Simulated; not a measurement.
# N6FeC6Ag3, a composed functional: a self-consistent calculation at fixed positions

Program: an electronic-structure code (development build), plane waves with its own PAW datasets. The cell is a slab in vacuum. It was generated, and needn't be a real material.

## Input

Lengths are in Å, energies in eV and positions fractional. Keys for the starting density, mixing and convergence are left out.

```yaml
crystal:
  lattice:
    - [6.701293, 0.0, 0.0]
    - [-3.356291, 5.863552, 0.0]
    - [0.0, 0.0, 22.84899341]
  atoms:
    - { symbol: "N", position: [0.346909, 0.006401, 0.62799237] }
    - { symbol: "N", position: [0.997155, 0.343111, 0.62690827] }
    - { symbol: "N", position: [0.65471, 0.663159, 0.62753721] }
    - { symbol: "N", position: [0.002059, 0.664125, 0.448623] }
    - { symbol: "N", position: [0.663524, 0.013811, 0.45103247] }
    - { symbol: "N", position: [0.342105, 0.341806, 0.45039685] }
    - { symbol: Fe, position: [0.004514, 0.005272, 0.54068775] }
    - { symbol: C, position: [0.236712, 0.007993, 0.58970006] }
    - { symbol: C, position: [0.999477, 0.225685, 0.59041722] }
    - { symbol: C, position: [0.778115, 0.777451, 0.58992664] }
    - { symbol: C, position: [0.008069, 0.772059, 0.48571157] }
    - { symbol: C, position: [0.779473, 0.005752, 0.48451786] }
    - { symbol: C, position: [0.230377, 0.2347, 0.4870991] }
    - { symbol: Ag, position: [0.496983, 0.000615, 0.37200764] }
    - { symbol: Ag, position: [0.005959, 0.509255, 0.37341656] }
    - { symbol: Ag, position: [0.511613, 0.498795, 0.37250424] }
kpoints:
  mp_grid: { grid: [3, 3, 1], shift: [0.5, 0.5, 0.0] }
magnetization:
  spin_polarized: false
scf:
  occupations: { method: fermi_dirac }
  lower_state_search: "off"
hamiltonian:
  pseudopotentials: { kind: paw }
  xc: { exchange: { b88: 0.88, rpw86: 0.12 }, correlation: pbe }
efield:
  axis: 3
  dipole_correction: true
  amplitude: -0.146
basis:
  ecutwfc: 420
```

## Result

- Free energy: -31136.0646 eV per cell, -1946.0040 eV per atom (its zero depends on the PAW datasets)
- Energy extrapolated to zero smearing: -31135.8417 eV per cell
- Valence electrons: 127
- k-points at the start of the run: 5
- Spin: not polarised

Electrons near each atom are the smooth valence density's integral over a sphere (radii in Å: N 1.02, Fe 1.40, C 1.06, Ag 1.40). The spheres may overlap, only waves up to 11 Å⁻¹ are summed, and the values aren't ionic charges.

| Atom | Electrons |
|---|---|
| N 1 | 5.20 |
| N 2 | 5.18 |
| N 3 | 5.13 |
| N 4 | 5.53 |
| N 5 | 5.48 |
| N 6 | 5.47 |
| Fe 7 | 16.94 |
| C 8 | 4.68 |
| C 9 | 4.66 |
| C 10 | 4.57 |
| C 11 | 4.79 |
| C 12 | 4.79 |
| C 13 | 4.77 |
| Ag 14 | 17.88 |
| Ag 15 | 17.94 |
| Ag 16 | 17.88 |

Long-wave Fourier components of the smooth valence density, as the integral over the cell of the density times exp(-iG·r), in electrons:

| h k l | d, Å | Re | Im |
|---|---|---|---|
| 0 0 1 | 22.849 | -101 | -24.8 |
| 0 0 2 | 11.425 | 39.4 | 32.9 |
| 0 0 3 | 7.616 | 21.3 | -19.4 |
| 0 1 0 | 5.864 | 5.62 | -0.41 |
| 1 -1 0 | 5.821 | 4.99 | -2.04 |
| 1 0 0 | 5.816 | 5.30 | -0.24 |
| 0 0 4 | 5.712 | -48.7 | -5.52 |
| 0 1 1 | 5.679 | -8.70 | 17.9 |
| 0 1 -1 | 5.679 | -10.3 | -16.7 |
| 1 -1 1 | 5.641 | -10.7 | 18.7 |
| 1 -1 -1 | 5.641 | -7.37 | -15.9 |
| 1 0 1 | 5.636 | -9.23 | 17.4 |
| 1 0 -1 | 5.636 | -9.80 | -16.7 |
| 0 1 2 | 5.217 | 16.9 | -27.1 |

This state isn't known to be the ground state. Spin polarisation was switched off, and a magnetic state may lie much lower.
